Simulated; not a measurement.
# Bi2IO4Lu, PBE: a self-consistent calculation at fixed positions

Program: an electronic-structure code (development build), plane waves with its own PAW datasets. The cell is strained, with displaced atoms. It was generated, and needn't be a real material.

## Input

Lengths are in Å, energies in eV and positions fractional. Keys for the starting density, mixing and convergence are left out.

```yaml
crystal:
  lattice:
    - [3.860592, 0.097499, 0.044911]
    - [0.097499, 3.782294, -0.120525]
    - [0.110721, -0.297133, 9.757306]
  atoms:
    - { symbol: Bi, position: [0.509104, 0.483115, 0.74632] }
    - { symbol: Bi, position: [0.503568, 0.502472, 0.260819] }
    - { symbol: I, position: [0.998334, 0.991715, 0.501012] }
    - { symbol: O, position: [0.483435, 0.997859, 0.852918] }
    - { symbol: O, position: [0.020474, 0.489103, 0.863736] }
    - { symbol: O, position: [0.48171, 0.999023, 0.143482] }
    - { symbol: O, position: [0.011353, 0.493355, 0.141985] }
    - { symbol: Lu, position: [0.991721, 0.007892, 0.000298] }
kpoints:
  mp_grid: { grid: [5, 5, 2], shift: [0.5, 0.0, 0.0] }
magnetization:
  spin_polarized: false
scf:
  occupations: { method: fermi_dirac }
  lower_state_search: "off"
hamiltonian:
  pseudopotentials: { kind: paw }
  xc: pbe
basis:
  ecutwfc: 420
```

## Result

- Free energy: -49312.7070 eV per cell, -6164.0884 eV per atom (its zero depends on the PAW datasets)
- Energy extrapolated to zero smearing: -49312.7070 eV per cell
- Valence electrons: 96
- k-points at the start of the run: 26
- Spin: not polarised

Electrons near each atom are the smooth valence density's integral over a sphere (radii in Å: Bi 1.40, I 1.40, O 0.95, Lu 1.40). The spheres may overlap, only waves up to 11 Å⁻¹ are summed, and the values aren't ionic charges.

| Atom | Electrons |
|---|---|
| Bi 1 | 12.83 |
| Bi 2 | 12.77 |
| I 3 | 15.14 |
| O 4 | 5.73 |
| O 5 | 5.72 |
| O 6 | 5.70 |
| O 7 | 5.70 |
| Lu 8 | 22.94 |

Long-wave Fourier components of the smooth valence density, as its integral over the cell times exp(-iG·r), in electrons:

| h k l | d, Å | Re | Im |
|---|---|---|---|
| 0 0 1 | 9.741 | 21.2 | 0.02 |
| 0 0 2 | 4.870 | 7.76 | 0.73 |
| 1 0 0 | 3.856 | 12.2 | -0.22 |
| 0 1 0 | 3.773 | 12.2 | -1.64 |
| 1 0 1 | 3.617 | 8.33 | -0.68 |
| 0 1 -1 | 3.596 | 6.68 | -2.08 |
| 1 0 -1 | 3.554 | 8.63 | -0.30 |
| 0 1 1 | 3.446 | 9.01 | -1.52 |
| 0 0 3 | 3.247 | -7.47 | 0.08 |
| 0 1 -2 | 3.078 | 43.1 | 1.48 |
| 1 0 2 | 3.061 | 44.6 | -0.06 |
| 1 0 -2 | 2.986 | 43.2 | 1.57 |
| 0 1 2 | 2.896 | 41.0 | -0.54 |
| 1 1 0 | 2.770 | 23.0 | 0.05 |

This state isn't known to be the ground state.
